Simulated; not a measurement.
# Co2Be2Na2, r2SCAN: a self-consistent calculation at fixed positions

Program: an electronic-structure code (development build), plane waves with its own PAW datasets. The cell is a known structure type with other elements put in, then strained and with its atoms displaced. It was generated, and needn't be a real material.

## Input

Lengths are in Å, energies in eV and positions fractional. Keys for the starting density, mixing and convergence are left out.

```yaml
crystal:
  lattice:
    - [3.727577, 0.03927, 0.020102]
    - [-1.82978, 3.174318, -0.016107]
    - [0.045209, -0.015726, 8.368398]
  atoms:
    - { symbol: Co, position: [0.378728, 0.702326, 0.23494] }
    - { symbol: Co, position: [0.6313, 0.263629, 0.751338] }
    - { symbol: Be, position: [0.280618, 0.616966, 0.742033] }
    - { symbol: Be, position: [0.697527, 0.341537, 0.270713] }
    - { symbol: Na, position: [0.01273, 0.956397, 0.975182] }
    - { symbol: Na, position: [0.982782, 0.004887, 0.497211] }
kpoints:
  mp_grid: { grid: [6, 6, 2], shift: [0.5, 0.0, 0.0] }
magnetization:
  spin_polarized: false
scf:
  occupations: { method: gaussian, width: 0.2152 }
  lower_state_search: "off"
hamiltonian:
  pseudopotentials: { kind: paw }
  xc: r2scan
basis:
  ecutwfc: 500
```

## Result

- Free energy: -13421.0318 eV per cell, -2236.8386 eV per atom (its zero depends on the PAW datasets)
- Energy extrapolated to zero smearing: -13420.9362 eV per cell
- Valence electrons: 56
- k-points at the start of the run: 36
- Spin: not polarised

Electrons near each atom are the smooth valence density's integral over a sphere (radii in Å: Co 1.39, Be 1.31, Na 1.40). The spheres may overlap, only waves up to 11 Å⁻¹ are summed, and the values aren't ionic charges.

| Atom | Electrons |
|---|---|
| Co 1 | 16.50 |
| Co 2 | 16.57 |
| Be 3 | 2.08 |
| Be 4 | 1.99 |
| Na 5 | 8.38 |
| Na 6 | 8.40 |

Long-wave Fourier components of the smooth valence density, as its integral over the cell times exp(-iG·r), in electrons:

| h k l | d, Å | Re | Im |
|---|---|---|---|
| 0 0 1 | 8.368 | 1.25 | 1.27 |
| 0 0 2 | 4.184 | -16.3 | 0.30 |
| 1 0 0 | 3.249 | -5.03 | 0.76 |
| 0 1 0 | 3.193 | 7.72 | 1.01 |
| 1 -1 0 | 3.189 | -2.15 | 0.68 |
| 1 0 1 | 3.036 | -17.8 | -0.46 |
| 1 0 -1 | 3.021 | 15.8 | -3.55 |
| 1 -1 1 | 2.992 | 19.0 | -4.22 |
| 0 1 -1 | 2.987 | -24.1 | -0.36 |
| 0 1 1 | 2.980 | 22.7 | 6.38 |
| 1 -1 -1 | 2.969 | -20.9 | -0.21 |
| 0 0 3 | 2.789 | -4.09 | 2.07 |
| 1 0 2 | 2.575 | 26.8 | 3.08 |
| 1 0 -2 | 2.557 | 29.7 | -3.94 |

This state isn't known to be the ground state.
